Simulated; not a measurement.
# Cs2HgBr4, a composed functional: a self-consistent calculation at fixed positions

Program: an electronic-structure code (development build), plane waves with its own PAW datasets. The cell is a known structure type with other elements put in, then strained and with its atoms displaced. It was generated, and needn't be a real material.

## Input

Lengths are in Å, energies in eV and positions fractional. Keys for the starting density, mixing and convergence are left out.

```yaml
crystal:
  lattice:
    - [-0.094291, 5.463716, 0.061252]
    - [5.42118, -0.094291, 0.01452]
    - [2.640146, 2.586429, -8.798324]
  atoms:
    - { symbol: Cs, position: [0.3431, 0.368129, 0.283867] }
    - { symbol: Cs, position: [0.689116, 0.65553, 0.692542] }
    - { symbol: Hg, position: [0.009407, 0.000137, 0.970427] }
    - { symbol: Br, position: [0.164608, 0.172002, 0.696132] }
    - { symbol: Br, position: [0.831506, 0.859767, 0.305727] }
    - { symbol: Br, position: [0.471971, 0.971223, 0.02223] }
    - { symbol: Br, position: [0.021146, 0.502806, 0.005332] }
kpoints:
  mp_grid: { grid: [4, 4, 2], shift: [0.0, 0.5, 0.0] }
magnetization:
  spin_polarized: false
scf:
  occupations: { method: gaussian, width: 0.033 }
  lower_state_search: "off"
hamiltonian:
  pseudopotentials: { kind: paw }
  xc: { exchange: r2scan, correlation: pbesol }
basis:
  ecutwfc: 500
```

## Result

- Free energy: -36440.2112 eV per cell, -5205.7445 eV per atom (its zero depends on the PAW datasets)
- Energy extrapolated to zero smearing: -36440.2112 eV per cell
- Valence electrons: 66
- k-points at the start of the run: 16
- Spin: not polarised

Electrons near each atom are the smooth valence density's integral over a sphere (radii in Å: Cs 1.40, Hg 1.40, Br 1.40). The spheres may overlap, only waves up to 11 Å⁻¹ are summed, and the values aren't ionic charges.

| Atom | Electrons |
|---|---|
| Cs 1 | 6.70 |
| Cs 2 | 6.69 |
| Hg 3 | 18.55 |
| Br 4 | 6.22 |
| Br 5 | 6.12 |
| Br 6 | 6.17 |
| Br 7 | 6.18 |

Long-wave Fourier components of the smooth valence density, as its integral over the cell times exp(-iG·r), in electrons:

| h k l | d, Å | Re | Im |
|---|---|---|---|
| 0 0 1 | 8.834 | 22.5 | 1.94 |
| 1 0 0 | 5.250 | 16.6 | -1.95 |
| 0 1 0 | 5.189 | 15.2 | 1.04 |
| 1 0 1 | 5.184 | 14.8 | 1.28 |
| 0 1 1 | 5.172 | 15.8 | 2.83 |
| 0 0 2 | 4.417 | 7.88 | 3.02 |
| 1 0 -1 | 4.050 | 15.2 | -7.27 |
| 0 1 -1 | 3.999 | 14.6 | -1.99 |
| 0 1 2 | 3.976 | 14.4 | 6.96 |
| 1 0 2 | 3.960 | 14.0 | 4.58 |
| 1 -1 0 | 3.915 | 23.7 | 0.36 |
| 1 1 1 | 3.781 | 23.1 | 0.08 |
| 1 -1 -1 | 3.595 | -0.71 | -3.59 |
| 1 -1 1 | 3.563 | 3.45 | 2.61 |

This state isn't known to be the ground state.
